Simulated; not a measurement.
# TiCoSn, HSE06: a self-consistent calculation at fixed positions

Program: an electronic-structure code (development build), plane waves with its own PAW datasets. The cell is strained, with displaced atoms. It was generated, and needn't be a real material.

## Input

Lengths are in Å, energies in eV and positions fractional. Keys for the starting density, mixing and convergence are left out.

```yaml
crystal:
  lattice:
    - [0.06798, 2.916923, 2.95523]
    - [3.05041, -0.01032, 3.033529]
    - [2.969937, 2.914749, 0.070154]
  atoms:
    - { symbol: Ti, position: [0.25041, 0.254822, 0.236112], spin: 1.0 }
    - { symbol: Co, position: [0.996106, 0.006902, 0.9987], spin: 3.0 }
    - { symbol: Sn, position: [0.512498, 0.497882, 0.506843] }
kpoints:
  mp_grid: { grid: [5, 5, 5], shift: [0, 0, 0] }
magnetization:
  spin_polarized: true
scf:
  occupations: { method: fermi_dirac }
hamiltonian:
  pseudopotentials: { kind: paw }
  xc: hse06
basis:
  ecutwfc: 420
```

## Result

- Free energy: -13650.4261 eV per cell, -4550.1420 eV per atom (its zero depends on the PAW datasets)
- Energy extrapolated to zero smearing: -13650.4058 eV per cell
- Valence electrons: 43
- k-points at the start of the run: 63
- Spin: collinear
- Total spin moment of the cell: about 1.5 μB

Electrons near each atom are the smooth valence density's integral over a sphere (radii in Å: Ti 1.40, Co 1.39, Sn 1.40). The spheres may overlap, only waves up to 11 Å⁻¹ are summed, and the values aren't ionic charges. The spin moments are the program's own, from other spheres that don't overlap.

| Atom | Electrons | Spin moment, μB |
|---|---|---|
| Ti 1 | 11.37 | -0.23 |
| Co 2 | 16.58 | 1.89 |
| Sn 3 | 12.73 | 0.00 |

Long-wave Fourier components of the smooth valence density, as its integral over the cell times exp(-iG·r), in electrons:

| h k l | d, Å | Re | Im |
|---|---|---|---|
| 0 1 0 | 3.472 | 3.99 | -8.77 |
| 1 1 1 | 3.456 | 3.85 | 8.87 |
| 1 0 0 | 3.353 | 4.31 | -6.81 |
| 0 0 1 | 3.350 | 5.01 | -7.31 |
| 0 1 1 | 2.973 | 13.4 | -1.10 |
| 1 1 0 | 2.957 | 13.3 | -0.52 |
| 1 0 1 | 2.921 | 13.2 | -1.18 |
| 1 2 1 | 2.151 | 21.1 | -0.97 |
| 1 -1 0 | 2.088 | 20.5 | 0.31 |
| 0 1 -1 | 2.081 | 20.4 | -0.79 |
| 1 1 2 | 2.079 | 20.3 | -0.14 |
| 2 1 1 | 2.075 | 20.3 | -0.62 |
| 1 0 -1 | 2.046 | 20.0 | -0.47 |
| 0 2 1 | 1.817 | 4.11 | 3.55 |

This state isn't known to be the ground state.
